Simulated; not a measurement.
# YbC2H10O2, a composed functional: a self-consistent calculation at fixed positions

Program: an electronic-structure code (development build), plane waves with its own PAW datasets. The system is an isolated atom, molecule or cluster in a periodic box.

## Input

Lengths are in Å, energies in eV and positions fractional. Keys for the starting density, mixing and convergence are left out.

```yaml
crystal:
  lattice:
    - [13.175391, 0.0, 0.0]
    - [0.0, 13.043776, 0.0]
    - [0.0, 0.0, 13.109391]
  atoms:
    - { symbol: Yb, position: [0.491513404, 0.502439195, 0.540015254], spin: 1 }
    - { symbol: C, position: [0.517181169, 0.565591735, 0.343346274] }
    - { symbol: H, position: [0.495718114, 0.502958928, 0.292070466] }
    - { symbol: H, position: [0.47367533, 0.63445655, 0.328327656] }
    - { symbol: H, position: [0.600849404, 0.582967712, 0.329704333] }
    - { symbol: C, position: [0.362685188, 0.632331871, 0.63402891] }
    - { symbol: H, position: [0.290607383, 0.631465337, 0.594023513] }
    - { symbol: H, position: [0.352238944, 0.607527864, 0.707929534] }
    - { symbol: H, position: [0.392714841, 0.706460309, 0.632397281] }
    - { symbol: O, position: [0.648487507, 0.504016834, 0.626579619] }
    - { symbol: H, position: [0.709392617, 0.462728215, 0.603878523] }
    - { symbol: H, position: [0.666971073, 0.542641693, 0.685645848] }
    - { symbol: O, position: [0.425589948, 0.335033489, 0.541047625] }
    - { symbol: H, position: [0.409075587, 0.293539691, 0.478994788] }
    - { symbol: H, position: [0.406083896, 0.296947396, 0.597339435] }
kpoints:
  mp_grid: { grid: [1, 1, 1], shift: [0.0, 0.0, 0.0] }
magnetization:
  spin_polarized: true
scf:
  occupations: { method: cold, width: 0.018 }
hamiltonian:
  pseudopotentials: { kind: paw }
  xc: { exchange: { rpbe: 0.6, pbe: 0.4 }, correlation: pbesol }
basis:
  ecutwfc: 420
```

## Result

- Free energy: -15621.7388 eV per cell, -1041.4493 eV per atom (its zero depends on the PAW datasets)
- Energy extrapolated to zero smearing: -15621.7388 eV per cell
- Valence electrons: 54
- k-points at the start of the run: 1
- Spin: collinear, with every site's spin moment under 0.01 μB

Electrons near each atom are the smooth valence density's integral over a sphere (radii in Å: Yb 1.40, C 1.06, H 0.66, O 0.95). The spheres may overlap, only waves up to 11 Å⁻¹ are summed, and the values aren't ionic charges.

| Atom | Electrons |
|---|---|
| Yb 1 | 22.03 |
| C 2 | 4.27 |
| H 3 | 0.87 |
| H 4 | 0.88 |
| H 5 | 0.82 |
| C 6 | 4.45 |
| H 7 | 0.88 |
| H 8 | 0.95 |
| H 9 | 0.93 |
| O 10 | 5.97 |
| H 11 | 0.93 |
| H 12 | 1.07 |
| O 13 | 6.01 |
| H 14 | 0.95 |
| H 15 | 1.16 |

Long-wave Fourier components of the smooth valence density, as its integral over the cell times exp(-iG·r), in electrons:

| h k l | d, Å | Re | Im |
|---|---|---|---|
| 1 0 0 | 13.175 | -45.3 | -3.17 |
| 0 0 1 | 13.109 | -42.9 | 12.4 |
| 0 1 0 | 13.044 | -45.1 | 2.10 |
| 1 0 1 | 9.293 | 38.3 | -4.39 |
| 1 0 -1 | 9.293 | 35.5 | 11.0 |
| 1 1 0 | 9.270 | 38.9 | -1.23 |
| 1 -1 0 | 9.270 | 37.9 | -0.03 |
| 0 1 1 | 9.246 | 36.0 | -8.80 |
| 0 1 -1 | 9.246 | 36.1 | 11.0 |
| 1 1 1 | 7.569 | -31.5 | 6.46 |
| 1 1 -1 | 7.569 | -30.2 | -10.5 |
| 1 -1 1 | 7.569 | -30.3 | 5.25 |
| 1 -1 -1 | 7.569 | -33.6 | -2.37 |
| 2 0 0 | 6.588 | 27.2 | 6.31 |

This state isn't known to be the ground state.
